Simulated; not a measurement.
# Sr2Re2O4, LDA +U: a self-consistent calculation at fixed positions

Program: an electronic-structure code (development build), plane waves with its own PAW datasets. The cell is a known structure type with other elements put in, at an estimated volume. It was generated, and needn't be a real material.

## Input

Lengths are in Å, energies in eV and positions fractional. Keys for the starting density, mixing and convergence are left out.

```yaml
crystal:
  lattice:
    - [4.11906, 0.0, 0.0]
    - [0.0, 4.11906, 0.0]
    - [0.0, 0.0, 7.172488]
  atoms:
    - { symbol: Sr, position: [0.5, 0.5, 0.25] }
    - { symbol: Sr, position: [0.5, 0.5, 0.75] }
    - { symbol: Re, position: [0.0, 0.0, 0.0], spin: 2.0 }
    - { symbol: Re, position: [0.0, 0.0, 0.5], spin: -2.0 }
    - { symbol: O, position: [0.5, 0.0, 0.0] }
    - { symbol: O, position: [0.5, 0.0, 0.5] }
    - { symbol: O, position: [0.0, 0.5, 0.0] }
    - { symbol: O, position: [0.0, 0.5, 0.5] }
kpoints:
  mp_grid: { grid: [5, 5, 3], shift: [0.0, 0.0, 0.0] }
magnetization:
  spin_polarized: true
scf:
  occupations: { method: fermi_dirac, width: 0.1172 }
hamiltonian:
  pseudopotentials: { kind: paw }
  xc: lda
  hubbard:
    projectors: all-electron-ortho-atomic
    sites:
      - { species: Re, l: d, u_eff: 2.51 }
      - { species: O, l: p, u_eff: 0.0 }
    v: [{ species: [Re, O], l: [d, p], v: 1.12, r_cut: 2.471 }]
basis:
  ecutwfc: 420
```

## Result

- Free energy: -30324.1580 eV per cell, -3790.5198 eV per atom (its zero depends on the PAW datasets)
- Energy extrapolated to zero smearing: -30324.0937 eV per cell
- Valence electrons: 74
- k-points at the start of the run: 12
- Spin: collinear, with every site's spin moment under 0.01 μB

Electrons near each atom are the smooth valence density's integral over a sphere (radii in Å: Sr 1.40, Re 1.40, O 0.95). The spheres may overlap, only waves up to 11 Å⁻¹ are summed, and the values aren't ionic charges.

| Atom | Electrons |
|---|---|
| Sr 1 | 8.08 |
| Sr 2 | 8.08 |
| Re 3 | 13.73 |
| Re 4 | 13.73 |
| O 5 | 5.64 |
| O 6 | 5.64 |
| O 7 | 5.64 |
| O 8 | 5.64 |

Long-wave Fourier components of the smooth valence density, as its integral over the cell times exp(-iG·r), in electrons:

| h k l | d, Å | Re | Im |
|---|---|---|---|
| 0 1 0 | 4.119 | 8.91 | 0.00 |
| 1 0 0 | 4.119 | 8.91 | 0.00 |
| 0 0 2 | 3.586 | 27.0 | 0.00 |
| 1 1 0 | 2.913 | 7.65 | 0.00 |
| 1 -1 0 | 2.913 | 7.65 | 0.00 |
| 0 1 2 | 2.705 | 22.4 | 0.00 |
| 0 1 -2 | 2.705 | 22.4 | 0.00 |
| 1 0 2 | 2.705 | 22.4 | 0.00 |
| 1 0 -2 | 2.705 | 22.4 | 0.00 |
| 1 1 2 | 2.261 | -8.71 | 0.00 |
| 1 1 -2 | 2.261 | -8.71 | 0.00 |
| 1 -1 2 | 2.261 | -8.71 | 0.00 |
| 1 -1 -2 | 2.261 | -8.71 | 0.00 |
| 0 2 0 | 2.059 | 27.1 | 0.00 |

This state isn't known to be the ground state.
